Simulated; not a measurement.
# Sr2Ti2O6, r2SCAN: a self-consistent calculation at fixed positions

Program: an electronic-structure code (development build), plane waves with its own PAW datasets. The cell matches entry 7212245 of the Crystallography Open Database, at 0.998 times its volume per atom.

## Input

Lengths are in Å, energies in eV and positions fractional. Keys for the starting density, mixing and convergence are left out.

```yaml
crystal:
  lattice:
    - [3.90233997, 0.0, 3.90233997]
    - [0.0, 3.90233997, 0.0]
    - [3.90233997, 0.0, -3.90233997]
  atoms:
    - { symbol: Sr, position: [0.0, 0.0, 0.0] }
    - { symbol: Sr, position: [0.5, 0.0, 0.5] }
    - { symbol: Ti, position: [0.0, 0.5, 0.5] }
    - { symbol: Ti, position: [0.5, 0.5, 0.0] }
    - { symbol: O, position: [0.25, 0.5, 0.75] }
    - { symbol: O, position: [0.75, 0.5, 0.25] }
    - { symbol: O, position: [0.0, 0.0, 0.5] }
    - { symbol: O, position: [0.5, 0.0, 0.0] }
    - { symbol: O, position: [0.25, 0.5, 0.25] }
    - { symbol: O, position: [0.75, 0.5, 0.75] }
kpoints:
  mp_grid: { grid: [3, 5, 3], shift: [0.0, 0.5, 0.0] }
magnetization:
  spin_polarized: true
scf:
  occupations: { method: cold, width: 0.0343 }
hamiltonian:
  pseudopotentials: { kind: paw }
  xc: r2scan
basis:
  ecutwfc: 500
```

## Result

- Free energy: -15549.4413 eV per cell, -1554.9441 eV per atom (its zero depends on the PAW datasets)
- Energy extrapolated to zero smearing: -15549.4413 eV per cell
- Valence electrons: 80
- k-points at the start of the run: 9
- Spin: collinear, with every site's spin moment under 0.01 μB

Electrons near each atom are the smooth valence density's integral over a sphere (radii in Å: Sr 1.40, Ti 1.40, O 0.95). The spheres may overlap, only waves up to 11 Å⁻¹ are summed, and the values aren't ionic charges.

| Atom | Electrons |
|---|---|
| Sr 1 | 8.05 |
| Sr 2 | 8.05 |
| Ti 3 | 12.03 |
| Ti 4 | 12.03 |
| O 5 | 5.78 |
| O 6 | 5.78 |
| O 7 | 5.78 |
| O 8 | 5.78 |
| O 9 | 5.78 |
| O 10 | 5.78 |

Long-wave Fourier components of the smooth valence density, as its integral over the cell times exp(-iG·r), in electrons:

| h k l | d, Å | Re | Im |
|---|---|---|---|
| 0 1 0 | 3.902 | -15.2 | 0.00 |
| 1 0 -1 | 3.902 | -15.2 | 0.00 |
| 1 0 1 | 3.902 | -15.2 | 0.00 |
| 0 0 2 | 2.759 | 13.0 | 0.00 |
| 1 1 1 | 2.759 | 13.0 | 0.00 |
| 1 1 -1 | 2.759 | 13.0 | 0.00 |
| 1 -1 1 | 2.759 | 13.0 | 0.00 |
| 1 -1 -1 | 2.759 | 13.0 | 0.00 |
| 2 0 0 | 2.759 | 13.0 | 0.00 |
| 0 1 2 | 2.253 | 16.4 | 0.00 |
| 0 1 -2 | 2.253 | 16.4 | 0.00 |
| 2 1 0 | 2.253 | 16.4 | 0.00 |
| 2 -1 0 | 2.253 | 16.4 | 0.00 |
| 0 2 0 | 1.951 | 31.2 | 0.00 |

This state isn't known to be the ground state.
